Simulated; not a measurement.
# O4I2Bi2Ba2, BLYP: a self-consistent calculation at fixed positions

Program: an electronic-structure code (development build), plane waves with its own PAW datasets. The cell matches entry 1533337 of the Crystallography Open Database, at 0.971 times its volume per atom.

## Input

Lengths are in Å, energies in eV and positions fractional. Keys for the starting density, mixing and convergence are left out.

```yaml
crystal:
  lattice:
    - [5.990622, 0.0, 0.0]
    - [2.995311, -6.943307, 0.0]
    - [0.0, 0.0, -5.76483]
  atoms:
    - { symbol: O, position: [0.251, 0.0, 0.0] }
    - { symbol: O, position: [0.749, 0.0, 0.5] }
    - { symbol: O, position: [0.749, 0.0, 0.0] }
    - { symbol: O, position: [0.251, 0.0, 0.5] }
    - { symbol: I, position: [0.748, 0.504, 0.75] }
    - { symbol: I, position: [0.252, 0.496, 0.25] }
    - { symbol: Bi, position: [0.0689, 0.8622, 0.75] }
    - { symbol: Bi, position: [0.9311, 0.1378, 0.25] }
    - { symbol: Ba, position: [0.3971, 0.2058, 0.75] }
    - { symbol: Ba, position: [0.6029, 0.7942, 0.25] }
kpoints:
  mp_grid: { grid: [3, 3, 3], shift: [0.0, 0.0, 0.5] }
magnetization:
  spin_polarized: false
scf:
  occupations: { method: methfessel_paxton, width: 0.058 }
  lower_state_search: "off"
hamiltonian:
  pseudopotentials: { kind: paw }
  xc: blyp
basis:
  ecutwfc: 420
```

## Result

- Free energy: -54133.8742 eV per cell, -5413.3874 eV per atom (its zero depends on the PAW datasets)
- Energy extrapolated to zero smearing: -54133.8742 eV per cell
- Valence electrons: 108
- k-points at the start of the run: 8
- Spin: not polarised

Electrons near each atom are the smooth valence density's integral over a sphere (radii in Å: O 0.95, I 1.40, Bi 1.40, Ba 1.40). The spheres may overlap, only waves up to 11 Å⁻¹ are summed, and the values aren't ionic charges.

| Atom | Electrons |
|---|---|
| O 1 | 5.65 |
| O 2 | 5.65 |
| O 3 | 5.65 |
| O 4 | 5.65 |
| I 5 | 15.18 |
| I 6 | 15.18 |
| Bi 7 | 12.69 |
| Bi 8 | 12.69 |
| Ba 9 | 7.46 |
| Ba 10 | 7.46 |

Long-wave Fourier components of the smooth valence density, as the integral over the cell of the density times exp(-iG·r), in electrons:

| h k l | d, Å | Re | Im |
|---|---|---|---|
| 0 1 0 | 6.943 | 13.6 | 0.00 |
| 1 0 0 | 5.501 | 9.87 | 0.00 |
| 1 1 0 | 5.501 | 9.87 | 0.00 |
| 0 1 1 | 4.435 | -5.63 | 0.00 |
| 0 1 -1 | 4.435 | 5.63 | 0.00 |
| 1 0 1 | 3.980 | -10.2 | 0.00 |
| 1 0 -1 | 3.980 | 10.2 | 0.00 |
| 1 1 1 | 3.980 | 10.2 | 0.00 |
| 1 1 -1 | 3.980 | -10.2 | 0.00 |
| 1 2 0 | 3.663 | 9.10 | 0.00 |
| 1 -1 0 | 3.663 | 9.10 | 0.00 |
| 0 2 0 | 3.472 | 32.0 | 0.00 |
| 1 2 1 | 3.092 | -43.3 | 0.00 |
| 1 2 -1 | 3.092 | 43.3 | 0.00 |

This state isn't known to be the ground state.
